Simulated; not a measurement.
# La3Ni2O10, r2SCAN: a self-consistent calculation at fixed positions

Program: an electronic-structure code (development build), plane waves with its own PAW datasets. The cell is a slab in vacuum. It was generated, and needn't be a real material.

## Input

Lengths are in Å, energies in eV and positions fractional. Keys for the starting density, mixing and convergence are left out.

```yaml
crystal:
  lattice:
    - [5.352022, 0.0, 0.0]
    - [-9.0e-05, -5.355792, 0.0]
    - [0.0, 0.0, 14.166948]
  atoms:
    - { symbol: La, position: [0.734102, 0.725796, 0.262018] }
    - { symbol: La, position: [0.803007, 0.290937, 0.053267] }
    - { symbol: La, position: [0.288002, 0.80175, 0.055625] }
    - { symbol: Ni, position: [0.289495, 0.300524, 0.185895] }
    - { symbol: Ni, position: [0.161857, 0.163702, 0.339977] }
    - { symbol: O, position: [0.054947, 0.051654, 0.215646] }
    - { symbol: O, position: [0.409132, 0.408616, 0.306843] }
    - { symbol: O, position: [0.048457, 0.530228, 0.175732] }
    - { symbol: O, position: [0.935046, 0.409745, 0.352469] }
    - { symbol: O, position: [0.411965, 0.930356, 0.352166] }
    - { symbol: O, position: [0.537469, 0.051701, 0.174623] }
    - { symbol: O, position: [0.540385, 0.52735, 0.146592] }
    - { symbol: O, position: [0.938482, 0.936495, 0.383949] }
    - { symbol: O, position: [0.231864, 0.23507, 0.059936] }
    - { symbol: O, position: [0.859927, 0.847227, 0.042597] }
kpoints:
  mp_grid: { grid: [4, 4, 1], shift: [0.5, 0.0, 0.0] }
magnetization:
  spin_polarized: false
scf:
  occupations: { method: fermi_dirac, width: 0.0212 }
  lower_state_search: "off"
hamiltonian:
  pseudopotentials: { kind: paw }
  xc: r2scan
basis:
  ecutwfc: 500
```

## Result

- Free energy: -36168.2220 eV per cell, -2411.2148 eV per atom (its zero depends on the PAW datasets)
- Energy extrapolated to zero smearing: -36168.2058 eV per cell
- Valence electrons: 129
- k-points at the start of the run: 8
- Spin: not polarised

Electrons near each atom are the smooth valence density's integral over a sphere (radii in Å: La 1.40, Ni 1.38, O 0.95). The spheres may overlap, only waves up to 11 Å⁻¹ are summed, and the values aren't ionic charges.

| Atom | Electrons |
|---|---|
| La 1 | 8.37 |
| La 2 | 8.26 |
| La 3 | 8.26 |
| Ni 4 | 19.24 |
| Ni 5 | 18.76 |
| O 6 | 5.58 |
| O 7 | 5.52 |
| O 8 | 5.72 |
| O 9 | 5.47 |
| O 10 | 5.44 |
| O 11 | 5.66 |
| O 12 | 5.80 |
| O 13 | 5.47 |
| O 14 | 5.74 |
| O 15 | 5.62 |

Long-wave Fourier components of the smooth valence density, as its integral over the cell times exp(-iG·r), in electrons:

| h k l | d, Å | Re | Im |
|---|---|---|---|
| 0 0 1 | 14.167 | 23.9 | -92.7 |
| 0 0 2 | 7.083 | -25.0 | -10.8 |
| 0 1 0 | 5.356 | 6.83 | -25.4 |
| 1 0 0 | 5.352 | 9.30 | -25.3 |
| 0 1 1 | 5.010 | -29.0 | -2.64 |
| 0 1 -1 | 5.010 | 15.6 | 1.94 |
| 1 0 1 | 5.007 | -28.0 | -4.31 |
| 1 0 -1 | 5.007 | 16.5 | 3.80 |
| 0 0 3 | 4.722 | 14.6 | -12.2 |
| 0 1 2 | 4.272 | 4.19 | 26.8 |
| 0 1 -2 | 4.272 | 6.04 | -0.20 |
| 1 0 2 | 4.270 | 3.62 | 25.9 |
| 1 0 -2 | 4.270 | 5.35 | 0.51 |
| 1 -1 0 | 3.786 | 34.0 | 0.27 |

This state isn't known to be the ground state.
